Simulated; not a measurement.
# S4CdAl2, r2SCAN with spin-orbit coupling: a self-consistent calculation at fixed positions

Program: an electronic-structure code (development build), plane waves with its own PAW datasets. The cell matches entry 1537364 of the Crystallography Open Database, at 0.986 times its volume per atom.

## Input

Lengths are in Å, energies in eV and positions fractional. Keys for the starting density, mixing and convergence are left out.

```yaml
crystal:
  lattice:
    - [0.0, 5.537334, 0.0]
    - [5.537334, 0.0, 0.0]
    - [2.768667, 2.768667, -5.13527]
  atoms:
    - { symbol: S, position: [0.37, 0.38, 0.74] }
    - { symbol: S, position: [0.62, 0.11, 0.26] }
    - { symbol: S, position: [0.89, 0.88, 0.74] }
    - { symbol: S, position: [0.12, 0.63, 0.26] }
    - { symbol: Cd, position: [0.5, 0.5, 0.0] }
    - { symbol: Al, position: [0.75, 0.25, 0.5] }
    - { symbol: Al, position: [0.0, 0.0, 0.0] }
kpoints:
  mp_grid: { grid: [4, 4, 4], shift: [0.0, 0.0, 0.5] }
magnetization:
  noncollinear: true
  spin_orbit: true
scf:
  occupations: { method: cold, width: 0.1338 }
hamiltonian:
  pseudopotentials: { kind: paw_fr }
  xc: r2scan
basis:
  ecutwfc: 500
```

## Result

- Free energy: -12970.1887 eV per cell, -1852.8841 eV per atom (its zero depends on the PAW datasets)
- Energy extrapolated to zero smearing: -12970.1887 eV per cell
- Valence electrons: 50
- k-points at the start of the run: 12
- Spin: spinor wavefunctions, with every site's spin moment under 0.01 μB

Electrons near each atom are the smooth valence density's integral over a sphere (radii in Å: S 1.32, Cd 1.40, Al 1.40). The spheres may overlap, only waves up to 11 Å⁻¹ are summed, and the values aren't ionic charges.

| Atom | Electrons |
|---|---|
| S 1 | 5.46 |
| S 2 | 5.46 |
| S 3 | 5.46 |
| S 4 | 5.46 |
| Cd 5 | 18.99 |
| Al 6 | 2.18 |
| Al 7 | 2.19 |

Long-wave Fourier components of the smooth valence density, as its integral over the cell times exp(-iG·r), in electrons:

| h k l | d, Å | Re | Im |
|---|---|---|---|
| 0 0 1 | 5.135 | 15.9 | 0.00 |
| 0 1 0 | 4.874 | -15.0 | -0.99 |
| 0 1 1 | 4.874 | -15.0 | 0.99 |
| 1 0 0 | 4.874 | -15.0 | 0.99 |
| 1 0 1 | 4.874 | -15.0 | -0.99 |
| 1 1 1 | 3.916 | 15.4 | 0.00 |
| 1 -1 0 | 3.916 | 15.4 | 0.00 |
| 1 1 0 | 3.114 | 14.8 | 11.4 |
| 1 1 2 | 3.114 | 14.8 | -11.4 |
| 1 -1 1 | 3.114 | 14.8 | 11.4 |
| 1 -1 -1 | 3.114 | 14.8 | -11.4 |
| 0 1 2 | 2.912 | -13.1 | -0.41 |
| 0 1 -1 | 2.912 | -13.1 | 0.41 |
| 1 0 2 | 2.912 | -13.1 | 0.41 |

This state isn't known to be the ground state.
